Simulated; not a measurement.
# Ba2Te6MnW, a composed functional: a self-consistent calculation at fixed positions

Program: an electronic-structure code (development build), plane waves with its own PAW datasets. The cell is a known structure type with other elements put in, at an estimated volume. It was generated, and needn't be a real material.

## Input

Lengths are in Å, energies in eV and positions fractional. Keys for the starting density, mixing and convergence are left out.

```yaml
crystal:
  lattice:
    - [0.0, 5.109871, 5.109871]
    - [5.109871, 0.0, 5.109871]
    - [5.109871, 5.109871, 0.0]
  atoms:
    - { symbol: Ba, position: [0.25, 0.25, 0.25] }
    - { symbol: Ba, position: [0.75, 0.75, 0.75] }
    - { symbol: Te, position: [0.75, 0.25, 0.25] }
    - { symbol: Te, position: [0.25, 0.75, 0.25] }
    - { symbol: Te, position: [0.25, 0.75, 0.75] }
    - { symbol: Te, position: [0.75, 0.25, 0.75] }
    - { symbol: Te, position: [0.25, 0.25, 0.75] }
    - { symbol: Te, position: [0.75, 0.75, 0.25] }
    - { symbol: Mn, position: [0.0, 0.0, 0.0] }
    - { symbol: W, position: [0.5, 0.5, 0.5] }
kpoints:
  mp_grid: { grid: [3, 3, 3], shift: [0.0, 0.0, 0.0] }
magnetization:
  spin_polarized: false
scf:
  occupations: { method: gaussian, width: 0.0156 }
  lower_state_search: "off"
hamiltonian:
  pseudopotentials: { kind: paw }
  xc: { exchange: slater, correlation: lda }
basis:
  ecutwfc: 420
```

## Result

- Free energy: -66496.1389 eV per cell, -6649.6139 eV per atom (its zero depends on the PAW datasets)
- Energy extrapolated to zero smearing: -66496.1338 eV per cell
- Valence electrons: 145
- k-points at the start of the run: 4
- Spin: not polarised

Electrons near each atom are the smooth valence density's integral over a sphere (radii in Å: Ba 1.40, Te 1.40, Mn 1.40, W 1.40). The spheres may overlap, only waves up to 11 Å⁻¹ are summed, and the values aren't ionic charges.

| Atom | Electrons |
|---|---|
| Ba 1 | 7.36 |
| Ba 2 | 7.36 |
| Te 3 | 14.33 |
| Te 4 | 14.33 |
| Te 5 | 14.33 |
| Te 6 | 14.33 |
| Te 7 | 14.33 |
| Te 8 | 14.33 |
| Mn 9 | 14.82 |
| W 10 | 12.86 |

Long-wave Fourier components of the smooth valence density, as its integral over the cell times exp(-iG·r), in electrons:

| h k l | d, Å | Re | Im |
|---|---|---|---|
| 0 1 0 | 5.900 | 1.84 | 0.00 |
| 1 0 0 | 5.900 | 1.84 | 0.00 |
| 1 1 1 | 5.900 | 1.84 | 0.00 |
| 0 0 1 | 5.900 | 1.84 | 0.00 |
| 0 1 1 | 5.110 | 37.0 | 0.00 |
| 1 0 1 | 5.110 | 37.0 | 0.00 |
| 1 1 0 | 5.110 | 37.0 | 0.00 |
| 1 1 2 | 3.613 | 7.63 | 0.00 |
| 1 -1 0 | 3.613 | 7.63 | 0.00 |
| 0 1 -1 | 3.613 | 7.63 | 0.00 |
| 1 0 -1 | 3.613 | 7.63 | 0.00 |
| 1 2 1 | 3.613 | 7.63 | 0.00 |
| 2 1 1 | 3.613 | 7.63 | 0.00 |
| 0 2 1 | 3.081 | 3.03 | 0.00 |

This state isn't known to be the ground state.
